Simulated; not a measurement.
# In8Pt2Yb2, LDA: a self-consistent calculation at fixed positions

Program: an electronic-structure code (development build), plane waves with its own PAW datasets. The cell is a slab in vacuum. It was generated, and needn't be a real material.

## Input

Lengths are in Å, energies in eV and positions fractional. Keys for the starting density, mixing and convergence are left out.

```yaml
crystal:
  lattice:
    - [17.087653, 0.0, 0.0]
    - [0.281016, 4.48916, 0.0]
    - [0.0, 0.0, 16.63837]
  atoms:
    - { symbol: In, position: [0.880853, 0.536445, 0.079738] }
    - { symbol: In, position: [0.658332, 0.671225, 0.180321] }
    - { symbol: Pt, position: [0.249614, 0.846466, 0.115795] }
    - { symbol: Pt, position: [0.448569, 0.258211, 0.044575] }
    - { symbol: In, position: [0.311492, 0.328542, 0.025469] }
    - { symbol: In, position: [0.570762, 0.726514, 0.040077] }
    - { symbol: In, position: [0.400135, 0.810179, 0.126519] }
    - { symbol: In, position: [0.142425, 0.50215, 0.121098] }
    - { symbol: Yb, position: [0.695936, 0.114417, 0.027752] }
    - { symbol: Yb, position: [0.000932, 0.964969, 0.143652] }
    - { symbol: In, position: [0.777932, 0.062005, 0.184889] }
    - { symbol: In, position: [0.535241, 0.17998, 0.183777] }
kpoints:
  mp_grid: { grid: [1, 4, 1], shift: [0.0, 0.0, 0.0] }
magnetization:
  spin_polarized: false
scf:
  occupations: { method: fermi_dirac }
  lower_state_search: "off"
hamiltonian:
  pseudopotentials: { kind: paw }
  xc: lda
basis:
  ecutwfc: 420
```

## Result

- Free energy: -95262.3853 eV per cell, -7938.5321 eV per atom (its zero depends on the PAW datasets)
- Energy extrapolated to zero smearing: -95262.2136 eV per cell
- Valence electrons: 188
- k-points at the start of the run: 3
- Spin: not polarised

Electrons near each atom are the smooth valence density's integral over a sphere (radii in Å: In 1.40, Pt 1.40, Yb 1.40). The spheres may overlap, only waves up to 11 Å⁻¹ are summed, and the values aren't ionic charges.

| Atom | Electrons |
|---|---|
| In 1 | 11.37 |
| In 2 | 11.51 |
| Pt 3 | 16.96 |
| Pt 4 | 17.07 |
| In 5 | 11.59 |
| In 6 | 11.53 |
| In 7 | 11.55 |
| In 8 | 11.50 |
| Yb 9 | 22.03 |
| Yb 10 | 21.97 |
| In 11 | 11.43 |
| In 12 | 11.43 |

Long-wave Fourier components of the smooth valence density, as its integral over the cell times exp(-iG·r), in electrons:

| h k l | d, Å | Re | Im |
|---|---|---|---|
| 1 0 0 | 17.054 | -27.6 | 9.67 |
| 0 0 1 | 16.638 | 138 | -103 |
| 1 0 1 | 11.909 | -19.4 | 6.57 |
| 1 0 -1 | 11.909 | -30.4 | -1.36 |
| 2 0 0 | 8.527 | -2.78 | -5.53 |
| 0 0 2 | 8.319 | 36.8 | -125 |
| 2 0 1 | 7.589 | -10.4 | -4.06 |
| 2 0 -1 | 7.589 | 1.17 | 3.53 |
| 1 0 2 | 7.477 | -27.7 | -2.07 |
| 1 0 -2 | 7.477 | -18.7 | -6.89 |
| 2 0 2 | 5.955 | -10.4 | 2.78 |
| 2 0 -2 | 5.955 | -8.28 | 12.4 |
| 3 0 0 | 5.685 | 20.7 | -1.10 |
| 0 0 3 | 5.546 | -27.1 | -72.6 |

This state isn't known to be the ground state.
